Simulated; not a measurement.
# Cu2P2Na4, PBE with spin-orbit coupling: a self-consistent calculation at fixed positions

Program: an electronic-structure code (development build), plane waves with its own PAW datasets. The cell matches entry 7221368 of the Crystallography Open Database, at 0.986 times its volume per atom.

## Input

Lengths are in Å, energies in eV and positions fractional. Keys for the starting density, mixing and convergence are left out.

```yaml
crystal:
  lattice:
    - [4.314169, 3.47323, 0.0]
    - [4.314169, -3.47323, 0.0]
    - [0.0, 0.0, -5.274532]
  atoms:
    - { symbol: Cu, position: [0.5, 0.5, 0.0], spin: 1, spin_axis: [0.0, 0.0, -1.0] }
    - { symbol: Cu, position: [0.5, 0.5, 0.5], spin: 1, spin_axis: [0.0, 0.0, -1.0] }
    - { symbol: P, position: [0.2405, 0.7595, 0.75] }
    - { symbol: P, position: [0.7595, 0.2405, 0.25] }
    - { symbol: Na, position: [0.6861, 0.9685, 0.75] }
    - { symbol: Na, position: [0.3139, 0.0315, 0.25] }
    - { symbol: Na, position: [0.9685, 0.6861, 0.25] }
    - { symbol: Na, position: [0.0315, 0.3139, 0.75] }
kpoints:
  mp_grid: { grid: [4, 4, 4], shift: [0.0, 0.0, 0.5] }
magnetization:
  noncollinear: true
  spin_orbit: true
scf:
  occupations: { method: fermi_dirac }
hamiltonian:
  pseudopotentials: { kind: paw_fr }
  xc: pbe
basis:
  ecutwfc: 420
```

## Result

- Free energy: -20711.3018 eV per cell, -2588.9127 eV per atom (its zero depends on the PAW datasets)
- Energy extrapolated to zero smearing: -20711.3014 eV per cell
- Valence electrons: 84
- k-points at the start of the run: 14
- Spin: spinor wavefunctions, with every site's spin moment under 0.01 μB

Electrons near each atom are the smooth valence density's integral over a sphere (radii in Å: Cu 1.40, P 1.39, Na 1.40). The spheres may overlap, only waves up to 11 Å⁻¹ are summed, and the values aren't ionic charges.

| Atom | Electrons |
|---|---|
| Cu 1 | 18.71 |
| Cu 2 | 18.71 |
| P 3 | 4.61 |
| P 4 | 4.61 |
| Na 5 | 8.33 |
| Na 6 | 8.33 |
| Na 7 | 8.33 |
| Na 8 | 8.33 |

Long-wave Fourier components of the smooth valence density, as its integral over the cell times exp(-iG·r), in electrons:

| h k l | d, Å | Re | Im |
|---|---|---|---|
| 0 1 0 | 5.411 | -24.9 | 0.00 |
| 1 0 0 | 5.411 | -24.9 | 0.00 |
| 1 1 0 | 4.314 | 22.5 | 0.00 |
| 0 1 1 | 3.777 | 4.96 | 0.00 |
| 0 1 -1 | 3.777 | -4.96 | 0.00 |
| 1 0 1 | 3.777 | -4.96 | 0.00 |
| 1 0 -1 | 3.777 | 4.96 | 0.00 |
| 1 -1 0 | 3.473 | 20.3 | 0.00 |
| 1 -1 1 | 2.901 | -25.3 | 0.00 |
| 1 -1 -1 | 2.901 | 25.3 | 0.00 |
| 0 2 0 | 2.705 | 27.9 | 0.00 |
| 2 0 0 | 2.705 | 27.9 | 0.00 |
| 1 2 0 | 2.657 | -43.0 | 0.00 |
| 2 1 0 | 2.657 | -43.0 | 0.00 |

This state isn't known to be the ground state.
